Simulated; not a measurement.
# AgGa2Tl, PBE: a self-consistent calculation at fixed positions

Program: an electronic-structure code (development build), plane waves with its own PAW datasets. The cell is a known structure type with other elements put in, at an estimated volume. It was generated, and needn't be a real material.

## Input

Lengths are in Å, energies in eV and positions fractional. Keys for the starting density, mixing and convergence are left out.

```yaml
crystal:
  lattice:
    - [1.099053, -3.795341, 0.0]
    - [1.099053, -1.738539, -3.373736]
    - [7.102685, 0.0, 0.0]
  atoms:
    - { symbol: Ag, position: [0.5, 0.5, 0.5] }
    - { symbol: Ga, position: [0.75, 0.75, 0.75] }
    - { symbol: Ga, position: [0.25, 0.25, 0.25] }
    - { symbol: Tl, position: [0.0, 0.0, 0.0] }
kpoints:
  mp_grid: { grid: [5, 5, 3], shift: [0.0, 0.0, 0.0] }
magnetization:
  spin_polarized: false
scf:
  occupations: { method: fermi_dirac, width: 0.0103 }
  lower_state_search: "off"
hamiltonian:
  pseudopotentials: { kind: paw }
  xc: pbe
basis:
  ecutwfc: 420
```

## Result

- Free energy: -26599.7814 eV per cell, -6649.9453 eV per atom (its zero depends on the PAW datasets)
- Energy extrapolated to zero smearing: -26599.7809 eV per cell
- Valence electrons: 58
- k-points at the start of the run: 24
- Spin: not polarised

Electrons near each atom are the smooth valence density's integral over a sphere (radii in Å: Ag 1.40, Ga 1.40, Tl 1.40). The spheres may overlap, only waves up to 11 Å⁻¹ are summed, and the values aren't ionic charges.

| Atom | Electrons |
|---|---|
| Ag 1 | 17.97 |
| Ga 2 | 11.79 |
| Ga 3 | 11.79 |
| Tl 4 | 11.36 |

Long-wave Fourier components of the smooth valence density, as its integral over the cell times exp(-iG·r), in electrons:

| h k l | d, Å | Re | Im |
|---|---|---|---|
| 0 0 1 | 6.726 | -6.14 | 0.00 |
| 1 1 1 | 3.374 | -5.89 | 0.00 |
| 0 1 0 | 3.374 | -5.90 | 0.00 |
| 1 0 0 | 3.374 | -5.90 | 0.00 |
| 0 0 2 | 3.363 | 2.18 | 0.00 |
| 0 1 1 | 3.241 | 1.93 | 0.00 |
| 1 0 1 | 3.241 | 1.93 | 0.00 |
| 1 1 0 | 3.241 | 1.92 | 0.00 |
| 1 1 2 | 2.832 | 36.0 | 0.00 |
| 0 1 -1 | 2.832 | 36.0 | 0.00 |
| 1 0 -1 | 2.832 | 36.0 | 0.00 |
| 0 1 2 | 2.610 | -5.46 | 0.00 |
| 1 0 2 | 2.610 | -5.46 | 0.00 |
| 1 1 -1 | 2.610 | -5.47 | 0.00 |

This state isn't known to be the ground state.
